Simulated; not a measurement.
# GdSbPt, PBE: a self-consistent calculation at fixed positions

Program: an electronic-structure code (development build), plane waves with its own PAW datasets. The cell is a known structure type with other elements put in, at an estimated volume. It was generated, and needn't be a real material.

## Input

Lengths are in Å, energies in eV and positions fractional. Keys for the starting density, mixing and convergence are left out.

```yaml
crystal:
  lattice:
    - [0.0, 3.329476, 3.329476]
    - [3.329476, 0.0, 3.329476]
    - [3.329476, 3.329476, 0.0]
  atoms:
    - { symbol: Gd, position: [0.5, 0.5, 0.5] }
    - { symbol: Sb, position: [0.0, 0.0, 0.0] }
    - { symbol: Pt, position: [0.25, 0.25, 0.25] }
kpoints:
  mp_grid: { grid: [5, 5, 5], shift: [0.0, 0.0, 0.0] }
magnetization:
  spin_polarized: false
scf:
  occupations: { method: fermi_dirac }
  lower_state_search: "off"
hamiltonian:
  pseudopotentials: { kind: paw }
  xc: pbe
basis:
  ecutwfc: 420
```

## Result

- Free energy: -28335.9047 eV per cell, -9445.3016 eV per atom (its zero depends on the PAW datasets)
- Energy extrapolated to zero smearing: -28335.4849 eV per cell
- Valence electrons: 51
- k-points at the start of the run: 10
- Spin: not polarised

Electrons near each atom are the smooth valence density's integral over a sphere (radii in Å: Gd 1.40, Sb 1.40, Pt 1.40). The spheres may overlap, only waves up to 11 Å⁻¹ are summed, and the values aren't ionic charges.

| Atom | Electrons |
|---|---|
| Gd 1 | 15.92 |
| Sb 2 | 13.13 |
| Pt 3 | 17.06 |

Long-wave Fourier components of the smooth valence density, as the integral over the cell of the density times exp(-iG·r), in electrons:

| h k l | d, Å | Re | Im |
|---|---|---|---|
| 0 1 0 | 3.845 | -2.00 | -13.2 |
| 1 0 0 | 3.845 | -2.00 | -13.2 |
| 0 0 1 | 3.845 | -2.00 | -13.2 |
| 1 1 1 | 3.845 | -2.00 | 13.2 |
| 0 1 1 | 3.329 | 9.15 | 0.00 |
| 1 0 1 | 3.329 | 9.15 | 0.00 |
| 1 1 0 | 3.329 | 9.15 | 0.00 |
| 1 -1 0 | 2.354 | 23.4 | 0.00 |
| 0 1 -1 | 2.354 | 23.4 | 0.00 |
| 1 0 -1 | 2.354 | 23.4 | 0.00 |
| 1 2 1 | 2.354 | 23.4 | 0.00 |
| 2 1 1 | 2.354 | 23.4 | 0.00 |
| 1 1 2 | 2.354 | 23.4 | 0.00 |
| 0 2 1 | 2.008 | -0.77 | 6.31 |

This state isn't known to be the ground state. Spin polarisation was switched off, and a magnetic state may lie much lower.
